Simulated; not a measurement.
# CsOs5, PBE: a self-consistent calculation at fixed positions

Program: an electronic-structure code (development build), plane waves with its own PAW datasets. The cell is a known structure type with other elements put in, at an estimated volume. It was generated, and needn't be a real material.

## Input

Lengths are in Å, energies in eV and positions fractional. Keys for the starting density, mixing and convergence are left out.

```yaml
crystal:
  lattice:
    - [0.0, 3.847416, 3.847416]
    - [3.847416, 0.0, 3.847416]
    - [3.847416, 3.847416, 0.0]
  atoms:
    - { symbol: Cs, position: [0.0, 0.0, 0.0] }
    - { symbol: Os, position: [0.25, 0.25, 0.25] }
    - { symbol: Os, position: [0.625, 0.625, 0.625] }
    - { symbol: Os, position: [0.125, 0.625, 0.625] }
    - { symbol: Os, position: [0.625, 0.625, 0.125] }
    - { symbol: Os, position: [0.625, 0.125, 0.625] }
kpoints:
  mp_grid: { grid: [4, 4, 4], shift: [0.0, 0.0, 0.0] }
magnetization:
  spin_polarized: false
scf:
  occupations: { method: fermi_dirac }
  lower_state_search: "off"
hamiltonian:
  pseudopotentials: { kind: paw }
  xc: pbe
basis:
  ecutwfc: 420
```

## Result

- Free energy: -62582.2509 eV per cell, -10430.3752 eV per atom (its zero depends on the PAW datasets)
- Energy extrapolated to zero smearing: -62582.0682 eV per cell
- Valence electrons: 89
- k-points at the start of the run: 8
- Spin: not polarised

Electrons near each atom are the smooth valence density's integral over a sphere (radii in Å: Cs 1.40, Os 1.40). The spheres may overlap, only waves up to 11 Å⁻¹ are summed, and the values aren't ionic charges.

| Atom | Electrons |
|---|---|
| Cs 1 | 6.90 |
| Os 2 | 14.26 |
| Os 3 | 14.74 |
| Os 4 | 14.74 |
| Os 5 | 14.74 |
| Os 6 | 14.74 |

Long-wave Fourier components of the smooth valence density, as its integral over the cell times exp(-iG·r), in electrons:

| h k l | d, Å | Re | Im |
|---|---|---|---|
| 0 0 1 | 4.443 | -11.8 | 5.03 |
| 0 1 0 | 4.443 | -11.8 | 5.03 |
| 1 0 0 | 4.443 | -11.8 | 5.03 |
| 1 1 1 | 4.443 | -11.8 | -5.03 |
| 0 1 1 | 3.847 | -6.63 | 0.00 |
| 1 0 1 | 3.847 | -6.63 | 0.00 |
| 1 1 0 | 3.847 | -6.63 | 0.00 |
| 1 2 1 | 2.720 | 10.4 | 0.00 |
| 2 1 1 | 2.720 | 10.4 | 0.00 |
| 0 1 -1 | 2.720 | 10.4 | 0.00 |
| 1 0 -1 | 2.720 | 10.4 | 0.00 |
| 1 1 2 | 2.720 | 10.4 | 0.00 |
| 1 -1 0 | 2.720 | 10.4 | 0.00 |
| 0 1 2 | 2.320 | 10.6 | 15.7 |

This state isn't known to be the ground state.
